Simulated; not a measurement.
# TaAl3H, a composed functional: a self-consistent calculation at fixed positions

Program: an electronic-structure code (development build), plane waves with its own PAW datasets. The cell is a crystal's, with a point defect. It was generated, and needn't be a real material.

## Input

Lengths are in Å, energies in eV and positions fractional. Keys for the starting density, mixing and convergence are left out.

```yaml
crystal:
  lattice:
    - [0.007664, 3.912112, -0.006483]
    - [3.957919, 0.007664, -0.016002]
    - [2.000581, 1.967095, -4.372689]
  atoms:
    - { symbol: Ta, position: [0.500101, 0.499096, 0.995551] }
    - { symbol: Al, position: [0.017035, 0.991435, 0.996849] }
    - { symbol: Al, position: [0.742212, 0.241697, 0.507242] }
    - { symbol: Al, position: [0.262549, 0.731722, 0.502469] }
    - { symbol: H, position: [0.101911, 0.297575, 0.635277] }
kpoints:
  mp_grid: { grid: [5, 5, 4], shift: [0.0, 0.5, 0.5] }
magnetization:
  spin_polarized: false
scf:
  occupations: { method: methfessel_paxton, width: 0.0998 }
  lower_state_search: "off"
hamiltonian:
  pseudopotentials: { kind: paw }
  xc: { exchange: r2scan, correlation: pbe }
basis:
  ecutwfc: 500
```

## Result

- Free energy: -11578.6767 eV per cell, -2315.7353 eV per atom (its zero depends on the PAW datasets)
- Energy extrapolated to zero smearing: -11578.6768 eV per cell
- Valence electrons: 23
- k-points at the start of the run: 50
- Spin: not polarised

Electrons near each atom are the smooth valence density's integral over a sphere (radii in Å: Ta 1.40, Al 1.40, H 0.66). The spheres may overlap, only waves up to 11 Å⁻¹ are summed, and the values aren't ionic charges.

| Atom | Electrons |
|---|---|
| Ta 1 | 11.17 |
| Al 2 | 2.40 |
| Al 3 | 2.28 |
| Al 4 | 2.40 |
| H 5 | 0.79 |

Long-wave Fourier components of the smooth valence density, as its integral over the cell times exp(-iG·r), in electrons:

| h k l | d, Å | Re | Im |
|---|---|---|---|
| 0 0 1 | 4.361 | 7.26 | 1.01 |
| 0 1 1 | 3.615 | -6.26 | 0.12 |
| 0 1 0 | 3.593 | -7.29 | -0.67 |
| 1 0 1 | 3.574 | -6.93 | 0.40 |
| 1 0 0 | 3.565 | -6.51 | -0.57 |
| 1 1 1 | 2.788 | 6.23 | 0.01 |
| 1 -1 0 | 2.777 | 5.85 | 0.61 |
| 1 1 2 | 2.357 | 4.38 | 0.80 |
| 0 1 2 | 2.352 | -5.04 | 0.01 |
| 1 -1 -1 | 2.346 | 4.89 | -0.73 |
| 1 1 0 | 2.340 | 4.11 | -0.31 |
| 1 -1 1 | 2.339 | 3.99 | -0.08 |
| 1 0 2 | 2.337 | -4.84 | -0.65 |
| 0 1 -1 | 2.334 | -4.70 | 0.56 |

This state isn't known to be the ground state.
